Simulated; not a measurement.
# Si6N8, r2SCAN: a self-consistent calculation at fixed positions

Program: an electronic-structure code (development build), plane waves with its own PAW datasets. The cell matches entry 2102555 of the Crystallography Open Database, at 1.013 times its volume per atom.

## Input

Lengths are in Å, energies in eV and positions fractional. Keys for the starting density, mixing and convergence are left out.

```yaml
crystal:
  lattice:
    - [7.63468812, 0.0, 0.0]
    - [-3.81734406, 6.61183877, 0.0]
    - [0.0, 0.0, 2.91849562]
  atoms:
    - { symbol: Si, position: [0.76847, 0.17453, 0.25] }
    - { symbol: Si, position: [0.59394, 0.76847, 0.75] }
    - { symbol: Si, position: [0.82547, 0.59394, 0.25] }
    - { symbol: Si, position: [0.23153, 0.82547, 0.75] }
    - { symbol: Si, position: [0.40606, 0.23153, 0.25] }
    - { symbol: Si, position: [0.17453, 0.40606, 0.75] }
    - { symbol: "N", position: [0.03054, 0.33023, 0.2459] }
    - { symbol: "N", position: [0.70031, 0.03054, 0.7459] }
    - { symbol: "N", position: [0.66977, 0.70031, 0.2459] }
    - { symbol: "N", position: [0.96946, 0.66977, 0.7459] }
    - { symbol: "N", position: [0.29969, 0.96946, 0.2459] }
    - { symbol: "N", position: [0.33023, 0.29969, 0.7459] }
    - { symbol: "N", position: [0.66666, 0.33333, 0.2502] }
    - { symbol: "N", position: [0.33333, 0.66666, 0.7502] }
kpoints:
  mp_grid: { grid: [3, 3, 6], shift: [0.0, 0.0, 0.0] }
magnetization:
  spin_polarized: false
scf:
  occupations: { method: methfessel_paxton, width: 0.0348 }
  lower_state_search: "off"
hamiltonian:
  pseudopotentials: { kind: paw }
  xc: r2scan
basis:
  ecutwfc: 500
```

## Result

- Free energy: -6930.8220 eV per cell, -495.0587 eV per atom (its zero depends on the PAW datasets)
- Energy extrapolated to zero smearing: -6930.8220 eV per cell
- Valence electrons: 64
- k-points at the start of the run: 12
- Spin: not polarised

Electrons near each atom are the smooth valence density's integral over a sphere (radii in Å: Si 1.40, N 1.02). The spheres may overlap, only waves up to 11 Å⁻¹ are summed, and the values aren't ionic charges.

| Atom | Electrons |
|---|---|
| Si 1 | 5.58 |
| Si 2 | 5.58 |
| Si 3 | 5.58 |
| Si 4 | 5.58 |
| Si 5 | 5.58 |
| Si 6 | 5.58 |
| N 7 | 5.37 |
| N 8 | 5.37 |
| N 9 | 5.37 |
| N 10 | 5.37 |
| N 11 | 5.37 |
| N 12 | 5.37 |
| N 13 | 5.39 |
| N 14 | 5.39 |

Long-wave Fourier components of the smooth valence density, as its integral over the cell times exp(-iG·r), in electrons:

| h k l | d, Å | Re | Im |
|---|---|---|---|
| 0 1 0 | 6.612 | -4.40 | 0.00 |
| 1 0 0 | 6.612 | -4.40 | 0.00 |
| 1 -1 0 | 6.612 | -4.40 | 0.00 |
| 1 1 0 | 3.817 | -5.38 | 0.00 |
| 1 -2 0 | 3.817 | -5.38 | 0.00 |
| 2 -1 0 | 3.817 | -5.38 | 0.00 |
| 0 2 0 | 3.306 | -9.75 | 0.00 |
| 2 0 0 | 3.306 | -9.75 | 0.00 |
| 2 -2 0 | 3.306 | -9.75 | 0.00 |
| 0 1 1 | 2.670 | -5.56 | 0.05 |
| 0 1 -1 | 2.670 | 5.56 | 0.05 |
| 1 0 1 | 2.670 | 5.56 | -0.05 |
| 1 0 -1 | 2.670 | -5.56 | -0.05 |
| 1 -1 1 | 2.670 | -5.56 | 0.05 |

This state isn't known to be the ground state.
